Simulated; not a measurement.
# MoF3, r2SCAN +U with spin-orbit coupling: a self-consistent calculation at fixed positions

Program: an electronic-structure code (development build), plane waves with its own PAW datasets. The cell is a known structure type with other elements put in, at an estimated volume. It was generated, and needn't be a real material.

## Input

Lengths are in Å, energies in eV and positions fractional. Keys for the starting density, mixing and convergence are left out.

```yaml
crystal:
  lattice:
    - [4.07039361, 0.0, 0.0]
    - [0.0, 4.07039361, 0.0]
    - [0.0, 0.0, 4.07039361]
  atoms:
    - { symbol: Mo, position: [0.0, 0.0, 0.0] }
    - { symbol: F, position: [0.5, 0.0, 0.0] }
    - { symbol: F, position: [0.0, 0.5, 0.0] }
    - { symbol: F, position: [0.0, 0.0, 0.5] }
kpoints:
  mp_grid: { grid: [5, 5, 5], shift: [0.0, 0.0, 0.0] }
magnetization:
  noncollinear: true
  spin_orbit: true
scf:
  occupations: { method: fermi_dirac }
hamiltonian:
  pseudopotentials: { kind: paw_fr }
  xc: r2scan
  hubbard:
    projectors: all-electron-ortho-atomic
    sites: [{ species: Mo, l: d, u: 2.12, j: 0.56 }]
basis:
  ecutwfc: 500
```

## Result

- Free energy: -7389.6007 eV per cell, -1847.4002 eV per atom (its zero depends on the PAW datasets)
- Energy extrapolated to zero smearing: -7389.5373 eV per cell
- Valence electrons: 35
- k-points at the start of the run: 10
- Spin: spinor wavefunctions, with every site's spin moment under 0.01 μB

Electrons near each atom are the smooth valence density's integral over a sphere (radii in Å: Mo 1.40, F 0.96). The spheres may overlap, only waves up to 11 Å⁻¹ are summed, and the values aren't ionic charges.

| Atom | Electrons |
|---|---|
| Mo 1 | 12.74 |
| F 2 | 6.78 |
| F 3 | 6.78 |
| F 4 | 6.78 |

Eigenvalues of the Hubbard occupation matrices (spin and orbital together):

- Mo 1 4d: 0.20 0.20 0.20 0.20 0.29 0.29 0.72 0.72 0.72 0.72

Long-wave Fourier components of the smooth valence density, as the integral over the cell of the density times exp(-iG·r), in electrons:

| h k l | d, Å | Re | Im |
|---|---|---|---|
| 0 0 1 | 4.070 | 15.8 | 0.00 |
| 0 1 0 | 4.070 | 15.8 | 0.00 |
| 1 0 0 | 4.070 | 15.8 | 0.00 |
| 0 1 1 | 2.878 | 1.93 | 0.00 |
| 0 1 -1 | 2.878 | 1.93 | 0.00 |
| 1 0 1 | 2.878 | 1.93 | 0.00 |
| 1 0 -1 | 2.878 | 1.93 | 0.00 |
| 1 1 0 | 2.878 | 1.93 | 0.00 |
| 1 -1 0 | 2.878 | 1.93 | 0.00 |
| 1 1 1 | 2.350 | -8.19 | 0.00 |
| 1 1 -1 | 2.350 | -8.19 | 0.00 |
| 1 -1 1 | 2.350 | -8.19 | 0.00 |
| 1 -1 -1 | 2.350 | -8.19 | 0.00 |
| 0 0 2 | 2.035 | 16.8 | 0.00 |

A later search on this cell and these settings reached a state 566 meV per atom lower, so the state above isn't the ground state.
